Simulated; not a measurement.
# Fe2F4, a composed functional: a self-consistent calculation at fixed positions

Program: an electronic-structure code (development build), plane waves with its own PAW datasets. The cell matches entry 9009074 of the Crystallography Open Database, at 0.990 times its volume per atom.

## Input

Lengths are in Å, energies in eV and positions fractional. Keys for the starting density, mixing and convergence are left out.

```yaml
crystal:
  lattice:
    - [4.68128, 0.0, 0.0]
    - [0.0, 4.68128, 0.0]
    - [0.0, 0.0, 3.298306]
  atoms:
    - { symbol: Fe, position: [0.0, 0.0, 0.0], spin: 4.0 }
    - { symbol: Fe, position: [0.5, 0.5, 0.5], spin: -4.0 }
    - { symbol: F, position: [0.3, 0.3, 0.0] }
    - { symbol: F, position: [0.2, 0.8, 0.5] }
    - { symbol: F, position: [0.7, 0.7, 0.0] }
    - { symbol: F, position: [0.8, 0.2, 0.5] }
kpoints:
  mp_grid: { grid: [4, 4, 6], shift: [0, 0, 0] }
magnetization:
  spin_polarized: true
scf:
  occupations: { method: fermi_dirac, width: 0.0918 }
hamiltonian:
  pseudopotentials: { kind: paw }
  xc:
    exchange: pbe
    correlation: pbe
    exx: [{ coeff: 0.395, omega: 0.777 }, { coeff: 0.113 }]
basis:
  ecutwfc: 420
```

## Result

- Free energy: -12193.9807 eV per cell, -2032.3301 eV per atom (its zero depends on the PAW datasets)
- Energy extrapolated to zero smearing: -12193.9807 eV per cell
- Valence electrons: 60
- k-points at the start of the run: 28
- Spin: collinear
- Total spin moment of the cell: about 0.0 μB

Electrons near each atom are the smooth valence density's integral over a sphere (radii in Å: Fe 1.40, F 0.96). The spheres may overlap, only waves up to 11 Å⁻¹ are summed, and the values aren't ionic charges. The spin moments are the program's own, from other spheres that don't overlap.

| Atom | Electrons | Spin moment, μB |
|---|---|---|
| Fe 1 | 15.36 | 3.47 |
| Fe 2 | 15.36 | -3.47 |
| F 3 | 6.80 | -0.01 |
| F 4 | 6.80 | 0.01 |
| F 5 | 6.80 | -0.01 |
| F 6 | 6.80 | 0.01 |

Long-wave Fourier components of the smooth valence density, as its integral over the cell times exp(-iG·r), in electrons:

| h k l | d, Å | Re | Im |
|---|---|---|---|
| 1 1 0 | 3.310 | 25.9 | 0.00 |
| 1 -1 0 | 3.310 | 25.9 | 0.00 |
| 0 1 1 | 2.696 | 14.9 | 0.00 |
| 0 1 -1 | 2.696 | 14.9 | 0.00 |
| 1 0 1 | 2.696 | 14.9 | 0.00 |
| 1 0 -1 | 2.696 | 14.9 | 0.00 |
| 0 2 0 | 2.341 | 4.33 | 0.00 |
| 2 0 0 | 2.341 | 4.33 | 0.00 |
| 1 1 1 | 2.336 | -16.8 | 0.00 |
| 1 1 -1 | 2.336 | -16.8 | 0.00 |
| 1 -1 1 | 2.336 | 16.8 | 0.00 |
| 1 -1 -1 | 2.336 | 16.8 | 0.00 |
| 1 2 0 | 2.094 | 9.66 | 0.00 |
| 1 -2 0 | 2.094 | -9.66 | 0.00 |

This state isn't known to be the ground state.
